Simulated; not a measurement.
# V8H16, r2SCAN +U: a self-consistent calculation at fixed positions

Program: an electronic-structure code (development build), plane waves with its own PAW datasets. The cell is a slab in vacuum. It was generated, and needn't be a real material.

## Input

Lengths are in Å, energies in eV and positions fractional. Keys for the starting density, mixing and convergence are left out.

```yaml
crystal:
  lattice:
    - [3.017949, 0.0, 0.0]
    - [0.015642, 3.017734, 0.0]
    - [0.0, 0.0, 32.94092923]
  atoms:
    - { symbol: V, position: [0.612169, 0.336199, 0.29189644], spin: 2.0 }
    - { symbol: V, position: [0.086954, 0.818597, 0.35713481], spin: -2.0 }
    - { symbol: V, position: [0.605523, 0.388771, 0.41756179], spin: 2.0 }
    - { symbol: V, position: [0.121669, 0.893359, 0.4866702], spin: -2.0 }
    - { symbol: V, position: [0.591942, 0.415551, 0.55076085], spin: 2.0 }
    - { symbol: V, position: [0.088761, 0.882707, 0.61279257], spin: -2.0 }
    - { symbol: V, position: [0.613151, 0.381937, 0.68055443], spin: 2.0 }
    - { symbol: V, position: [0.086097, 0.887162, 0.74196235], spin: -2.0 }
    - { symbol: H, position: [0.090389, 0.387592, 0.26852453] }
    - { symbol: H, position: [0.663659, 0.931641, 0.32762569] }
    - { symbol: H, position: [0.067703, 0.37496, 0.38158283] }
    - { symbol: H, position: [0.68319, 0.781021, 0.45334664] }
    - { symbol: H, position: [0.08756, 0.421998, 0.51720831] }
    - { symbol: H, position: [0.558627, 0.819629, 0.58208202] }
    - { symbol: H, position: [0.1098, 0.417683, 0.64733547] }
    - { symbol: H, position: [0.565839, 0.895403, 0.71531877] }
    - { symbol: H, position: [0.660948, 0.906, 0.25803765] }
    - { symbol: H, position: [0.149624, 0.418135, 0.31717651] }
    - { symbol: H, position: [0.579931, 0.897568, 0.38706137] }
    - { symbol: H, position: [0.113461, 0.402862, 0.45663716] }
    - { symbol: H, position: [0.551683, 0.900197, 0.52125267] }
    - { symbol: H, position: [0.133864, 0.404934, 0.57837689] }
    - { symbol: H, position: [0.541673, 0.887954, 0.63877843] }
    - { symbol: H, position: [0.111289, 0.366017, 0.70972715] }
kpoints:
  mp_grid: { grid: [6, 6, 1], shift: [0.5, 0.5, 0.0] }
magnetization:
  spin_polarized: true
scf:
  occupations: { method: fermi_dirac, width: 0.0885 }
hamiltonian:
  pseudopotentials: { kind: paw }
  xc: r2scan
  hubbard:
    projectors: all-electron-ortho-atomic
    sites: [{ species: V, l: d, u: 1.91, j: 0.87 }]
efield:
  axis: 3
  dipole_correction: true
  amplitude: 0.22
basis:
  ecutwfc: 500
```

## Result

- Free energy: -23587.3258 eV per cell, -982.8052 eV per atom (its zero depends on the PAW datasets)
- Energy extrapolated to zero smearing: -23587.2656 eV per cell
- Valence electrons: 120
- k-points at the start of the run: 18
- Spin: collinear
- Total spin moment of the cell: about -0.4 μB

Electrons near each atom are the smooth valence density's integral over a sphere (radii in Å: V 1.40, H 0.66). The spheres may overlap, only waves up to 11 Å⁻¹ are summed, and the values aren't ionic charges. The spin moments are the program's own, from other spheres that don't overlap.

| Atom | Electrons | Spin moment, μB |
|---|---|---|
| V 1 | 12.62 | 1.05 |
| V 2 | 12.76 | -1.18 |
| V 3 | 12.46 | 1.47 |
| V 4 | 12.55 | -1.11 |
| V 5 | 12.76 | 1.29 |
| V 6 | 12.61 | -0.99 |
| V 7 | 12.42 | 1.54 |
| V 8 | 12.24 | -1.84 |
| H 9 | 0.74 | 0.01 |
| H 10 | 0.80 | 0.01 |
| H 11 | 0.83 | -0.01 |
| H 12 | 0.77 | 0.00 |
| H 13 | 0.78 | -0.01 |
| H 14 | 0.82 | 0.01 |
| H 15 | 0.76 | 0.00 |
| H 16 | 0.79 | -0.03 |
| H 17 | 0.67 | 0.01 |
| H 18 | 0.79 | 0.02 |
| H 19 | 0.79 | 0.00 |
| H 20 | 0.75 | -0.01 |
| H 21 | 0.79 | 0.00 |
| H 22 | 0.80 | 0.01 |
| H 23 | 0.78 | -0.01 |
| H 24 | 0.79 | -0.01 |

Long-wave Fourier components of the smooth valence density, as its integral over the cell times exp(-iG·r), in electrons:

| h k l | d, Å | Re | Im |
|---|---|---|---|
| 0 0 1 | 32.941 | -73.7 | 6.05 |
| 0 0 2 | 16.471 | -3.99 | 0.58 |
| 0 0 3 | 10.980 | 24.4 | -5.73 |
| 0 0 4 | 8.235 | 3.05 | -2.50 |
| 0 0 5 | 6.588 | -13.0 | 8.85 |
| 0 0 6 | 5.490 | -4.47 | -1.53 |
| 0 0 7 | 4.706 | 10.1 | -4.51 |
| 0 0 8 | 4.118 | 4.02 | -1.63 |
| 0 0 9 | 3.660 | -10.3 | 4.77 |
| 0 0 10 | 3.294 | 1.67 | 4.51 |
| 1 0 0 | 3.018 | 1.17 | 1.38 |
| 0 1 0 | 3.018 | -2.13 | 1.97 |
| 1 0 1 | 3.005 | 6.03 | 6.18 |
| 1 0 -1 | 3.005 | -4.88 | -6.48 |

This state isn't known to be the ground state.
